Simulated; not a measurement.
# Cs2LiCl6, r2SCAN: a self-consistent calculation at fixed positions

Program: an electronic-structure code (development build), plane waves with its own PAW datasets. The cell is a known structure type with other elements put in, at an estimated volume. It was generated, and needn't be a real material.

## Input

Lengths are in Å, energies in eV and positions fractional. Keys for the starting density, mixing and convergence are left out.

```yaml
crystal:
  lattice:
    - [0.0, 5.134102, 5.134102]
    - [5.134102, 0.0, 5.134102]
    - [5.134102, 5.134102, 0.0]
  atoms:
    - { symbol: Cs, position: [0.25, 0.25, 0.25] }
    - { symbol: Cs, position: [0.75, 0.75, 0.75] }
    - { symbol: Li, position: [0.0, 0.0, 0.0] }
    - { symbol: Cl, position: [0.2306, 0.7694, 0.2306] }
    - { symbol: Cl, position: [0.2306, 0.7694, 0.7694] }
    - { symbol: Cl, position: [0.7694, 0.2306, 0.7694] }
    - { symbol: Cl, position: [0.7694, 0.2306, 0.2306] }
    - { symbol: Cl, position: [0.2306, 0.2306, 0.7694] }
    - { symbol: Cl, position: [0.7694, 0.7694, 0.2306] }
kpoints:
  mp_grid: { grid: [3, 3, 3], shift: [0.0, 0.0, 0.0] }
magnetization:
  spin_polarized: false
scf:
  occupations: { method: fermi_dirac }
  lower_state_search: "off"
hamiltonian:
  pseudopotentials: { kind: paw }
  xc: r2scan
total_charge: -1
basis:
  ecutwfc: 500
```

## Result

- Free energy: -18087.8870 eV per cell, -2009.7652 eV per atom (its zero depends on the PAW datasets)
- Energy extrapolated to zero smearing: -18087.6655 eV per cell
- Valence electrons: 64
- k-points at the start of the run: 4
- Spin: not polarised

Electrons near each atom are the smooth valence density's integral over a sphere (radii in Å: Cs 1.40, Li 1.40, Cl 1.28). The spheres may overlap, only waves up to 11 Å⁻¹ are summed, and the values aren't ionic charges.

| Atom | Electrons |
|---|---|
| Cs 1 | 6.70 |
| Cs 2 | 6.70 |
| Li 3 | 3.22 |
| Cl 4 | 6.14 |
| Cl 5 | 6.14 |
| Cl 6 | 6.14 |
| Cl 7 | 6.14 |
| Cl 8 | 6.14 |
| Cl 9 | 6.14 |

Long-wave Fourier components of the smooth valence density, as its integral over the cell times exp(-iG·r), in electrons:

| h k l | d, Å | Re | Im |
|---|---|---|---|
| 0 0 1 | 5.928 | 6.78 | 0.00 |
| 0 1 0 | 5.928 | 6.78 | 0.00 |
| 1 0 0 | 5.928 | 6.78 | 0.00 |
| 1 1 1 | 5.928 | 6.78 | 0.00 |
| 0 1 1 | 5.134 | 2.21 | 0.00 |
| 1 0 1 | 5.134 | 2.21 | 0.00 |
| 1 1 0 | 5.134 | 2.21 | 0.00 |
| 0 1 -1 | 3.630 | 1.97 | 0.00 |
| 1 0 -1 | 3.630 | 1.97 | 0.00 |
| 1 1 2 | 3.630 | 1.97 | 0.00 |
| 1 2 1 | 3.630 | 1.97 | 0.00 |
| 1 -1 0 | 3.630 | 1.97 | 0.00 |
| 2 1 1 | 3.630 | 1.97 | 0.00 |
| 0 1 2 | 3.096 | 1.01 | 0.00 |

This state isn't known to be the ground state.
